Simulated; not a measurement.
# SnK2Se4, PBE: a self-consistent calculation at fixed positions

Program: an electronic-structure code (development build), plane waves with its own PAW datasets. The cell is a crystal's, with a point defect. It was generated, and needn't be a real material.

## Input

Lengths are in Å, energies in eV and positions fractional. Keys for the starting density, mixing and convergence are left out.

```yaml
crystal:
  lattice:
    - [-3.923339, 3.909961, 3.394411]
    - [3.915392, -3.916676, 3.392981]
    - [3.93257, 3.925907, -3.402207]
  atoms:
    - { symbol: Sn, position: [0.49937, 0.503793, 0.018025] }
    - { symbol: K, position: [0.51909, 0.053049, 0.525452] }
    - { symbol: K, position: [0.958352, 0.533776, 0.456811] }
    - { symbol: Se, position: [0.53581, 0.557338, 0.634503] }
    - { symbol: Se, position: [0.414872, 0.069335, 0.971039] }
    - { symbol: Se, position: [0.925242, 0.942773, 0.344962] }
    - { symbol: Se, position: [0.110718, 0.447161, 0.01997] }
kpoints:
  mp_grid: { grid: [4, 4, 3], shift: [0.0, 0.5, 0.5] }
magnetization:
  spin_polarized: false
scf:
  occupations: { method: fermi_dirac, width: 0.0204 }
  lower_state_search: "off"
hamiltonian:
  pseudopotentials: { kind: paw }
  xc: pbe
basis:
  ecutwfc: 420
```

## Result

- Free energy: -30978.8825 eV per cell, -4425.5546 eV per atom (its zero depends on the PAW datasets)
- Energy extrapolated to zero smearing: -30978.8736 eV per cell
- Valence electrons: 96
- k-points at the start of the run: 24
- Spin: not polarised

Electrons near each atom are the smooth valence density's integral over a sphere (radii in Å: Sn 1.40, K 1.40, Se 1.40). The spheres may overlap, only waves up to 11 Å⁻¹ are summed, and the values aren't ionic charges.

| Atom | Electrons |
|---|---|
| Sn 1 | 12.37 |
| K 2 | 7.87 |
| K 3 | 7.89 |
| Se 4 | 14.84 |
| Se 5 | 14.91 |
| Se 6 | 14.87 |
| Se 7 | 14.98 |

Long-wave Fourier components of the smooth valence density, as its integral over the cell times exp(-iG·r), in electrons:

| h k l | d, Å | Re | Im |
|---|---|---|---|
| 0 0 1 | 5.552 | 7.89 | -2.42 |
| 1 -1 0 | 5.538 | 10.7 | -0.65 |
| 1 0 -1 | 5.140 | -13.2 | 1.53 |
| 0 1 -1 | 5.135 | -12.0 | -2.78 |
| 0 1 0 | 5.128 | -11.8 | -1.15 |
| 1 0 0 | 5.125 | -13.7 | -3.96 |
| 1 -1 -1 | 3.924 | -10.4 | 4.90 |
| 1 -1 1 | 3.918 | -5.21 | 0.79 |
| 1 1 -1 | 3.394 | -26.4 | 0.41 |
| 1 0 -2 | 3.123 | -9.26 | -33.3 |
| 0 1 -2 | 3.120 | -11.2 | -34.3 |
| 2 -1 -1 | 3.116 | -7.75 | 33.7 |
| 0 1 1 | 3.115 | -6.36 | -22.5 |
| 1 0 1 | 3.113 | -4.62 | -39.5 |

This state isn't known to be the ground state.
